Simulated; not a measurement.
# Ba3Cr2O8, PBE: a self-consistent calculation at fixed positions

Program: an electronic-structure code (development build), plane waves with its own PAW datasets. The cell is strained, with displaced atoms. It was generated, and needn't be a real material.

## Input

Lengths are in Å, energies in eV and positions fractional. Keys for the starting density, mixing and convergence are left out.

```yaml
crystal:
  lattice:
    - [5.941091, 0.024657, 0.009312]
    - [-2.949192, 5.099326, 0.003835]
    - [-2.951895, 1.703694, 7.378026]
  atoms:
    - { symbol: Ba, position: [0.01904, 0.994905, 0.021522] }
    - { symbol: Ba, position: [0.20182, 0.78627, 0.606131] }
    - { symbol: Ba, position: [0.813027, 0.207836, 0.412282] }
    - { symbol: Cr, position: [0.407171, 0.605723, 0.229563] }
    - { symbol: Cr, position: [0.599448, 0.39077, 0.774211] }
    - { symbol: O, position: [0.350841, 0.688887, 0.00275] }
    - { symbol: O, position: [0.701173, 0.324149, 0.015366] }
    - { symbol: O, position: [0.730749, 0.303377, 0.665763] }
    - { symbol: O, position: [0.722923, 0.76669, 0.698255] }
    - { symbol: O, position: [0.235048, 0.279551, 0.676199] }
    - { symbol: O, position: [0.233987, 0.745909, 0.295381] }
    - { symbol: O, position: [0.782644, 0.721222, 0.317047] }
    - { symbol: O, position: [0.262367, 0.231149, 0.29317] }
kpoints:
  mp_grid: { grid: [4, 4, 3], shift: [0.0, 0.0, 0.0] }
magnetization:
  spin_polarized: false
scf:
  occupations: { method: fermi_dirac }
  lower_state_search: "off"
hamiltonian:
  pseudopotentials: { kind: paw }
  xc: pbe
basis:
  ecutwfc: 420
```

## Result

- Free energy: -29154.0325 eV per cell, -2242.6179 eV per atom (its zero depends on the PAW datasets)
- Energy extrapolated to zero smearing: -29153.8348 eV per cell
- Valence electrons: 106
- k-points at the start of the run: 26
- Spin: not polarised

Electrons near each atom are the smooth valence density's integral over a sphere (radii in Å: Ba 1.40, Cr 1.40, O 0.95). The spheres may overlap, only waves up to 11 Å⁻¹ are summed, and the values aren't ionic charges.

| Atom | Electrons |
|---|---|
| Ba 1 | 7.36 |
| Ba 2 | 7.35 |
| Ba 3 | 7.37 |
| Cr 4 | 14.68 |
| Cr 5 | 14.92 |
| O 6 | 5.63 |
| O 7 | 5.55 |
| O 8 | 5.68 |
| O 9 | 5.56 |
| O 10 | 5.59 |
| O 11 | 5.60 |
| O 12 | 5.56 |
| O 13 | 5.57 |

Long-wave Fourier components of the smooth valence density, as its integral over the cell times exp(-iG·r), in electrons:

| h k l | d, Å | Re | Im |
|---|---|---|---|
| 0 0 1 | 7.380 | -3.04 | -1.84 |
| 1 0 0 | 5.026 | -13.1 | 0.11 |
| 1 -1 -1 | 4.985 | -16.2 | 1.03 |
| 0 1 0 | 4.977 | -15.9 | 0.58 |
| 1 0 -1 | 4.665 | 11.4 | 1.38 |
| 1 -1 0 | 4.647 | 6.44 | -2.57 |
| 0 1 1 | 4.646 | 14.1 | -0.33 |
| 1 0 1 | 3.781 | -20.9 | -3.18 |
| 1 -1 -2 | 3.756 | -19.7 | 1.97 |
| 0 1 -1 | 3.749 | -17.7 | 2.92 |
| 0 0 2 | 3.690 | -23.5 | -4.71 |
| 0 1 2 | 3.352 | 18.3 | -1.79 |
| 1 0 -2 | 3.352 | 21.2 | 1.83 |
| 1 -1 1 | 3.350 | 18.7 | 0.08 |

This state isn't known to be the ground state.
